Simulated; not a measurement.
# O6Ni3LuBa2, a composed functional: a self-consistent calculation at fixed positions

Program: an electronic-structure code (development build), plane waves with its own PAW datasets. The cell is a known structure type with other elements put in, at an estimated volume. It was generated, and needn't be a real material.

## Input

Lengths are in Å, energies in eV and positions fractional. Keys for the starting density, mixing and convergence are left out.

```yaml
crystal:
  lattice:
    - [3.77829714, 0.0, 0.0]
    - [0.0, 3.77829714, 0.0]
    - [0.0, 0.0, 11.65103817]
  atoms:
    - { symbol: O, position: [0.0, 0.0, 0.1521] }
    - { symbol: O, position: [0.0, 0.0, 0.8479] }
    - { symbol: Ni, position: [0.0, 0.0, 0.3636] }
    - { symbol: Ni, position: [0.0, 0.0, 0.6364] }
    - { symbol: Lu, position: [0.5, 0.5, 0.5] }
    - { symbol: Ba, position: [0.5, 0.5, 0.1957] }
    - { symbol: Ba, position: [0.5, 0.5, 0.8043] }
    - { symbol: Ni, position: [0.0, 0.0, 0.0] }
    - { symbol: O, position: [0.0, 0.5, 0.3816] }
    - { symbol: O, position: [0.5, 0.0, 0.3816] }
    - { symbol: O, position: [0.0, 0.5, 0.6184] }
    - { symbol: O, position: [0.5, 0.0, 0.6184] }
kpoints:
  mp_grid: { grid: [5, 5, 2], shift: [0.0, 0.0, 0.0] }
magnetization:
  spin_polarized: false
scf:
  occupations: { method: methfessel_paxton, width: 0.0334 }
  lower_state_search: "off"
hamiltonian:
  pseudopotentials: { kind: paw }
  xc: { exchange: rpbe, correlation: lyp }
basis:
  ecutwfc: 420
```

## Result

- Free energy: -47604.2231 eV per cell, -3967.0186 eV per atom (its zero depends on the PAW datasets)
- Energy extrapolated to zero smearing: -47604.2231 eV per cell
- Valence electrons: 135
- k-points at the start of the run: 12
- Spin: not polarised

Electrons near each atom are the smooth valence density's integral over a sphere (radii in Å: O 0.95, Ni 1.38, Lu 1.40, Ba 1.40). The spheres may overlap, only waves up to 11 Å⁻¹ are summed, and the values aren't ionic charges.

| Atom | Electrons |
|---|---|
| O 1 | 5.69 |
| O 2 | 5.69 |
| Ni 3 | 18.38 |
| Ni 4 | 18.38 |
| Lu 5 | 23.09 |
| Ba 6 | 7.43 |
| Ba 7 | 7.43 |
| Ni 8 | 18.28 |
| O 9 | 5.77 |
| O 10 | 5.77 |
| O 11 | 5.77 |
| O 12 | 5.77 |

Long-wave Fourier components of the smooth valence density, as its integral over the cell times exp(-iG·r), in electrons:

| h k l | d, Å | Re | Im |
|---|---|---|---|
| 0 0 1 | 11.651 | -34.0 | 0.00 |
| 0 0 2 | 5.825 | 20.8 | 0.00 |
| 0 0 3 | 3.884 | 14.7 | 0.00 |
| 0 1 0 | 3.778 | 25.7 | 0.00 |
| 1 0 0 | 3.778 | 25.7 | 0.00 |
| 0 1 1 | 3.594 | 17.1 | 0.00 |
| 0 1 -1 | 3.594 | 17.1 | 0.00 |
| 1 0 1 | 3.594 | 17.1 | 0.00 |
| 1 0 -1 | 3.594 | 17.1 | 0.00 |
| 0 1 2 | 3.170 | -5.00 | 0.00 |
| 0 1 -2 | 3.170 | -5.00 | 0.00 |
| 1 0 2 | 3.170 | -5.00 | 0.00 |
| 1 0 -2 | 3.170 | -5.00 | 0.00 |
| 0 0 4 | 2.913 | -18.1 | 0.00 |

This state isn't known to be the ground state.
